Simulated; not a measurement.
# ReO6MgSr2, r2SCAN: a self-consistent calculation at fixed positions

Program: an electronic-structure code (development build), plane waves with its own PAW datasets. The cell matches entry 1532707 of the Crystallography Open Database, at 1.042 times its volume per atom.

## Input

Lengths are in Å, energies in eV and positions fractional. Keys for the starting density, mixing and convergence are left out.

```yaml
crystal:
  lattice:
    - [-2.82402035, 2.82402035, 4.01652732]
    - [2.82402035, -2.82402035, 4.01652732]
    - [2.82402035, 2.82402035, -4.01652732]
  atoms:
    - { symbol: Re, position: [0.0, 0.0, 0.0] }
    - { symbol: O, position: [0.2466, 0.2466, 0.4932] }
    - { symbol: O, position: [0.2466, 0.7534, 0.0] }
    - { symbol: O, position: [0.7534, 0.7534, 0.5068] }
    - { symbol: O, position: [0.7534, 0.2466, 0.0] }
    - { symbol: Mg, position: [0.5, 0.5, 0.0] }
    - { symbol: O, position: [0.2471, 0.2471, 0.0] }
    - { symbol: O, position: [0.7529, 0.7529, 0.0] }
    - { symbol: Sr, position: [0.75, 0.25, 0.5] }
    - { symbol: Sr, position: [0.25, 0.75, 0.5] }
kpoints:
  mp_grid: { grid: [4, 4, 5], shift: [0.0, 0.0, 0.5] }
magnetization:
  spin_polarized: false
scf:
  occupations: { method: fermi_dirac }
  lower_state_search: "off"
hamiltonian:
  pseudopotentials: { kind: paw }
  xc: r2scan
basis:
  ecutwfc: 500
```

## Result

- Free energy: -23340.0923 eV per cell, -2334.0092 eV per atom (its zero depends on the PAW datasets)
- Energy extrapolated to zero smearing: -23340.0162 eV per cell
- Valence electrons: 81
- k-points at the start of the run: 27
- Spin: not polarised

Electrons near each atom are the smooth valence density's integral over a sphere (radii in Å: Re 1.40, O 0.95, Mg 1.40, Sr 1.40). The spheres may overlap, only waves up to 11 Å⁻¹ are summed, and the values aren't ionic charges.

| Atom | Electrons |
|---|---|
| Re 1 | 14.19 |
| O 2 | 5.74 |
| O 3 | 5.74 |
| O 4 | 5.74 |
| O 5 | 5.74 |
| Mg 6 | 9.95 |
| O 7 | 5.73 |
| O 8 | 5.73 |
| Sr 9 | 7.99 |
| Sr 10 | 7.99 |

Long-wave Fourier components of the smooth valence density, as the integral over the cell of the density times exp(-iG·r), in electrons:

| h k l | d, Å | Re | Im |
|---|---|---|---|
| 0 1 0 | 4.620 | 3.39 | 0.00 |
| 0 1 -1 | 4.620 | 3.39 | 0.00 |
| 1 0 0 | 4.620 | 3.39 | 0.00 |
| 1 0 -1 | 4.620 | 3.39 | 0.00 |
| 1 1 -1 | 4.016 | 16.2 | 0.00 |
| 0 0 1 | 3.994 | 16.2 | 0.00 |
| 1 -1 0 | 3.994 | 16.2 | 0.00 |
| 0 2 -1 | 2.832 | 14.3 | 0.00 |
| 1 1 0 | 2.832 | 14.3 | 0.00 |
| 1 1 -2 | 2.832 | 14.3 | 0.00 |
| 2 0 -1 | 2.832 | 14.3 | 0.00 |
| 1 -1 1 | 2.824 | 14.3 | 0.00 |
| 1 -1 -1 | 2.824 | 14.3 | 0.00 |
| 1 2 -2 | 2.420 | -0.36 | 0.00 |

This state isn't known to be the ground state.
